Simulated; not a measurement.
# NbCrF6, PBE +U: a self-consistent calculation at fixed positions

Program: an electronic-structure code (development build), plane waves with its own PAW datasets. The cell is a slab in vacuum. It was generated, and needn't be a real material.

## Input

Lengths are in Å, energies in eV and positions fractional. Keys for the starting density, mixing and convergence are left out.

```yaml
crystal:
  lattice:
    - [5.765319, 0.0, 0.0]
    - [2.70339, -4.800642, 0.0]
    - [0.0, 0.0, 17.3358]
  atoms:
    - { symbol: Nb, position: [0.70553, 0.852599, 0.156259], spin: 1.0 }
    - { symbol: Cr, position: [0.422467, 0.470575, 0.038303], spin: -3.0 }
    - { symbol: F, position: [0.815239, 0.003259, 0.226015] }
    - { symbol: F, position: [0.88163, 0.476937, 0.223503] }
    - { symbol: F, position: [0.589465, 0.662546, 0.105138] }
    - { symbol: F, position: [0.575287, 0.158451, 0.095716] }
    - { symbol: F, position: [0.415438, 0.953659, 0.227217] }
    - { symbol: F, position: [0.07573, 0.685624, 0.120516] }
kpoints:
  mp_grid: { grid: [4, 4, 1], shift: [0.5, 0.5, 0.0] }
magnetization:
  spin_polarized: true
scf:
  occupations: { method: methfessel_paxton, width: 0.0402 }
  lower_state_search: "off"
hamiltonian:
  pseudopotentials: { kind: paw }
  xc: pbe
  hubbard:
    projectors: all-electron-ortho-atomic
    sites:
      - { species: Cr, l: d, u_eff: 3.38 }
      - { species: Nb, l: d, u_eff: 2.5 }
basis:
  ecutwfc: 420
```

## Result

- Free energy: -12776.8599 eV per cell, -1597.1075 eV per atom (its zero depends on the PAW datasets)
- Energy extrapolated to zero smearing: -12776.8599 eV per cell
- Valence electrons: 69
- k-points at the start of the run: 8
- Spin: collinear
- Total spin moment of the cell: about -5.0 μB

Electrons near each atom are the smooth valence density's integral over a sphere (radii in Å: Nb 1.40, Cr 1.40, F 0.96). The spheres may overlap, only waves up to 11 Å⁻¹ are summed, and the values aren't ionic charges. The spin moments are the program's own, from other spheres that don't overlap.

| Atom | Electrons | Spin moment, μB |
|---|---|---|
| Nb 1 | 13.03 | -0.02 |
| Cr 2 | 13.40 | -3.19 |
| F 3 | 6.79 | 0.00 |
| F 4 | 6.64 | 0.01 |
| F 5 | 6.90 | -0.01 |
| F 6 | 6.91 | 0.00 |
| F 7 | 6.68 | 0.00 |
| F 8 | 6.74 | -0.01 |

Long-wave Fourier components of the smooth valence density, as its integral over the cell times exp(-iG·r), in electrons:

| h k l | d, Å | Re | Im |
|---|---|---|---|
| 0 0 1 | 17.336 | 39.6 | -47.6 |
| 0 0 2 | 8.668 | -8.17 | -42.6 |
| 0 0 3 | 5.779 | -18.1 | -9.63 |
| 1 0 0 | 5.024 | -16.6 | 14.1 |
| 1 1 0 | 4.861 | -5.74 | 13.0 |
| 1 0 1 | 4.825 | -1.05 | 9.18 |
| 1 0 -1 | 4.825 | -30.6 | -1.57 |
| 0 1 0 | 4.801 | -2.19 | 12.0 |
| 1 1 1 | 4.680 | 7.38 | 23.8 |
| 1 1 -1 | 4.680 | -1.74 | 2.24 |
| 0 1 1 | 4.627 | 1.88 | 0.12 |
| 0 1 -1 | 4.627 | -19.4 | 12.2 |
| 1 0 2 | 4.346 | -1.96 | -1.89 |
| 1 0 -2 | 4.346 | -23.1 | -23.4 |

This state isn't known to be the ground state.
